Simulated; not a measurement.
# Cd4Ge8, PBE: a self-consistent calculation at fixed positions

Program: an electronic-structure code (development build), plane waves with its own PAW datasets. The system is an isolated atom, molecule or cluster in a periodic box.

## Input

Lengths are in Å, energies in eV and positions fractional. Keys for the starting density, mixing and convergence are left out.

```yaml
crystal:
  lattice:
    - [18.621219, 0.0, 0.0]
    - [0.0, 18.621219, 0.0]
    - [0.0, 0.0, 18.621219]
  atoms:
    - { symbol: Cd, position: [0.5, 0.5, 0.5] }
    - { symbol: Ge, position: [0.616405096, 0.5, 0.416278698] }
    - { symbol: Ge, position: [0.383594904, 0.5, 0.416278698] }
    - { symbol: Ge, position: [0.5, 0.616405096, 0.583721302] }
    - { symbol: Cd, position: [0.383594904, 0.383594904, 0.5] }
    - { symbol: Ge, position: [0.5, 0.383594904, 0.583721302] }
    - { symbol: Cd, position: [0.616405096, 0.383594904, 0.5] }
    - { symbol: Ge, position: [0.383594904, 0.5, 0.286837253] }
    - { symbol: Cd, position: [0.616405096, 0.616405096, 0.5] }
    - { symbol: Ge, position: [0.732810191, 0.616405096, 0.583721302] }
    - { symbol: Ge, position: [0.5, 0.616405096, 0.713162747] }
    - { symbol: Ge, position: [0.616405096, 0.5, 0.286837253] }
kpoints:
  mp_grid: { grid: [1, 1, 1], shift: [0.0, 0.0, 0.0] }
magnetization:
  spin_polarized: false
scf:
  occupations: { method: fermi_dirac }
  lower_state_search: "off"
hamiltonian:
  pseudopotentials: { kind: paw }
  xc: pbe
basis:
  ecutwfc: 420
```

## Result

- Free energy: -67362.5329 eV per cell, -5613.5444 eV per atom (its zero depends on the PAW datasets)
- Energy extrapolated to zero smearing: -67362.2769 eV per cell
- Valence electrons: 192
- k-points at the start of the run: 1
- Spin: not polarised

Electrons near each atom are the smooth valence density's integral over a sphere (radii in Å: Cd 1.40, Ge 1.40). The spheres may overlap, only waves up to 11 Å⁻¹ are summed, and the values aren't ionic charges.

| Atom | Electrons |
|---|---|
| Cd 1 | 18.88 |
| Ge 2 | 12.91 |
| Ge 3 | 12.80 |
| Ge 4 | 12.78 |
| Cd 5 | 18.68 |
| Ge 6 | 12.65 |
| Cd 7 | 18.68 |
| Ge 8 | 12.52 |
| Cd 9 | 18.76 |
| Ge 10 | 12.38 |
| Ge 11 | 12.51 |
| Ge 12 | 12.50 |

Long-wave Fourier components of the smooth valence density, as its integral over the cell times exp(-iG·r), in electrons:

| h k l | d, Å | Re | Im |
|---|---|---|---|
| 0 0 1 | 18.621 | -148 | -6.52 |
| 0 1 0 | 18.621 | -160 | 5.28 |
| 1 0 0 | 18.621 | -148 | 26.8 |
| 0 1 1 | 13.167 | 108 | 18.1 |
| 0 1 -1 | 13.167 | 135 | -12.1 |
| 1 0 1 | 13.167 | 107 | -22.5 |
| 1 0 -1 | 13.167 | 120 | -26.9 |
| 1 1 0 | 13.167 | 107 | -20.1 |
| 1 -1 0 | 13.167 | 142 | -19.3 |
| 1 1 1 | 10.751 | -63.3 | -2.18 |
| 1 1 -1 | 10.751 | -91.9 | 25.2 |
| 1 -1 1 | 10.751 | -114 | 20.1 |
| 1 -1 -1 | 10.751 | -106 | 29.6 |
| 0 0 2 | 9.311 | 73.4 | -5.55 |

This state isn't known to be the ground state.
